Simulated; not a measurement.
# Cu4CdLu, PBE: a self-consistent calculation at fixed positions

Program: an electronic-structure code (development build), plane waves with its own PAW datasets. The cell is a known structure type with other elements put in, then strained and with its atoms displaced. It was generated, and needn't be a real material.

## Input

Lengths are in Å, energies in eV and positions fractional. Keys for the starting density, mixing and convergence are left out.

```yaml
crystal:
  lattice:
    - [0.141729, 3.545583, 3.584635]
    - [3.598161, 0.025506, 3.700858]
    - [3.595704, 3.659349, 0.027963]
  atoms:
    - { symbol: Cu, position: [0.409427, 0.352903, 0.374086] }
    - { symbol: Cu, position: [0.867061, 0.294018, 0.409318] }
    - { symbol: Cu, position: [0.344869, 0.364499, 0.879052] }
    - { symbol: Cu, position: [0.403363, 0.859519, 0.411329] }
    - { symbol: Cd, position: [0.973614, 0.043023, 0.040198] }
    - { symbol: Lu, position: [0.727883, 0.708885, 0.754732] }
kpoints:
  mp_grid: { grid: [5, 4, 4], shift: [0.5, 0.5, 0.0] }
magnetization:
  spin_polarized: false
scf:
  occupations: { method: fermi_dirac }
  lower_state_search: "off"
hamiltonian:
  pseudopotentials: { kind: paw }
  xc: pbe
basis:
  ecutwfc: 420
```

## Result

- Free energy: -49487.8465 eV per cell, -8247.9744 eV per atom (its zero depends on the PAW datasets)
- Energy extrapolated to zero smearing: -49487.8055 eV per cell
- Valence electrons: 121
- k-points at the start of the run: 40
- Spin: not polarised

Electrons near each atom are the smooth valence density's integral over a sphere (radii in Å: Cu 1.40, Cd 1.40, Lu 1.40). The spheres may overlap, only waves up to 11 Å⁻¹ are summed, and the values aren't ionic charges.

| Atom | Electrons |
|---|---|
| Cu 1 | 18.83 |
| Cu 2 | 18.85 |
| Cu 3 | 18.71 |
| Cu 4 | 18.73 |
| Cd 5 | 19.03 |
| Lu 6 | 22.98 |

Long-wave Fourier components of the smooth valence density, as the integral over the cell of the density times exp(-iG·r), in electrons:

| h k l | d, Å | Re | Im |
|---|---|---|---|
| 1 1 1 | 4.210 | -3.26 | -6.53 |
| 0 1 0 | 4.167 | -4.45 | -13.4 |
| 0 0 1 | 4.165 | -11.3 | -1.81 |
| 1 0 0 | 3.991 | -12.4 | 2.78 |
| 1 1 0 | 3.626 | 1.84 | -7.01 |
| 1 0 1 | 3.587 | 5.67 | -4.58 |
| 0 1 1 | 3.522 | -13.5 | -12.3 |
| 0 1 -1 | 2.583 | 24.1 | 9.38 |
| 1 2 1 | 2.580 | 17.4 | 18.1 |
| 1 1 2 | 2.565 | 22.7 | -8.71 |
| 2 1 1 | 2.518 | 23.7 | 3.06 |
| 1 0 -1 | 2.476 | 25.9 | -1.27 |
| 1 -1 0 | 2.464 | 26.3 | 9.49 |
| 1 2 0 | 2.211 | 35.1 | -40.2 |

This state isn't known to be the ground state.
